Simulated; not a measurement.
# MgO3CuCa2Br2, r2SCAN +U: a self-consistent calculation at fixed positions

Program: an electronic-structure code (development build), plane waves with its own PAW datasets. The cell is a stack of two films. It was generated, and needn't be a real material.

## Input

Lengths are in Å, energies in eV and positions fractional. Keys for the starting density, mixing and convergence are left out.

```yaml
crystal:
  lattice:
    - [3.477645, 0.010081, -0.007519]
    - [0.010081, 3.453912, 0.003937]
    - [-0.029215, 0.015299, 13.087455]
  atoms:
    - { symbol: Mg, position: [0.787508, 0.158987, 0.062337] }
    - { symbol: O, position: [0.27228, 0.673799, 0.057393] }
    - { symbol: Cu, position: [0.727484, 0.152658, 0.552363] }
    - { symbol: O, position: [0.217563, 0.130737, 0.551269] }
    - { symbol: O, position: [0.733309, 0.635873, 0.548575] }
    - { symbol: Ca, position: [0.203184, 0.617871, 0.698189] }
    - { symbol: Ca, position: [0.234697, 0.628069, 0.399127] }
    - { symbol: Br, position: [0.723305, 0.13915, 0.268152] }
    - { symbol: Br, position: [0.745519, 0.142867, 0.822853] }
kpoints:
  mp_grid: { grid: [5, 5, 2], shift: [0.0, 0.0, 0.5] }
magnetization:
  spin_polarized: true
scf:
  occupations: { method: gaussian, width: 0.0246 }
hamiltonian:
  pseudopotentials: { kind: paw }
  xc: r2scan
  hubbard:
    projectors: all-electron-ortho-atomic
    sites: [{ species: Cu, l: d, u_eff: 5.38 }]
basis:
  ecutwfc: 500
```

## Result

- Free energy: -19497.7261 eV per cell, -2166.4140 eV per atom (its zero depends on the PAW datasets)
- Energy extrapolated to zero smearing: -19497.7258 eV per cell
- Valence electrons: 81
- k-points at the start of the run: 25
- Spin: collinear
- Total spin moment of the cell: about 0.1 μB

Electrons near each atom are the smooth valence density's integral over a sphere (radii in Å: Mg 1.40, O 0.95, Cu 1.40, Ca 1.40, Br 1.40). The spheres may overlap, only waves up to 11 Å⁻¹ are summed, and the values aren't ionic charges. The spin moments are the program's own, from other spheres that don't overlap.

| Atom | Electrons | Spin moment, μB |
|---|---|---|
| Mg 1 | 8.61 | 0.00 |
| O 2 | 5.50 | 0.00 |
| Cu 3 | 21.18 | 0.03 |
| O 4 | 5.86 | 0.01 |
| O 5 | 5.88 | 0.01 |
| Ca 6 | 8.47 | 0.00 |
| Ca 7 | 8.43 | 0.00 |
| Br 8 | 6.19 | 0.00 |
| Br 9 | 6.19 | 0.00 |

Eigenvalues of the Hubbard occupation matrices (spin up; spin down):

- Cu 3 3d: 0.79 0.95 0.99 0.99 0.99; 0.76 0.95 0.99 0.99 0.99

Long-wave Fourier components of the smooth valence density, as its integral over the cell times exp(-iG·r), in electrons:

| h k l | d, Å | Re | Im |
|---|---|---|---|
| 0 0 1 | 13.087 | -22.9 | 6.63 |
| 0 0 2 | 6.544 | 20.7 | -19.0 |
| 0 0 3 | 4.362 | -4.49 | 2.84 |
| 1 0 0 | 3.478 | 1.06 | 12.5 |
| 0 1 0 | 3.454 | 6.22 | -11.1 |
| 1 0 -1 | 3.365 | 3.09 | -5.35 |
| 1 0 1 | 3.357 | -0.09 | -3.56 |
| 0 1 1 | 3.341 | 0.48 | 4.51 |
| 0 1 -1 | 3.338 | -3.02 | 4.18 |
| 0 0 4 | 3.272 | 6.29 | -31.4 |
| 1 0 -2 | 3.076 | -10.8 | 11.3 |
| 1 0 2 | 3.065 | 8.35 | 10.4 |
| 0 1 2 | 3.057 | -1.12 | -14.3 |
| 0 1 -2 | 3.052 | 14.9 | -2.65 |

This state isn't known to be the ground state.
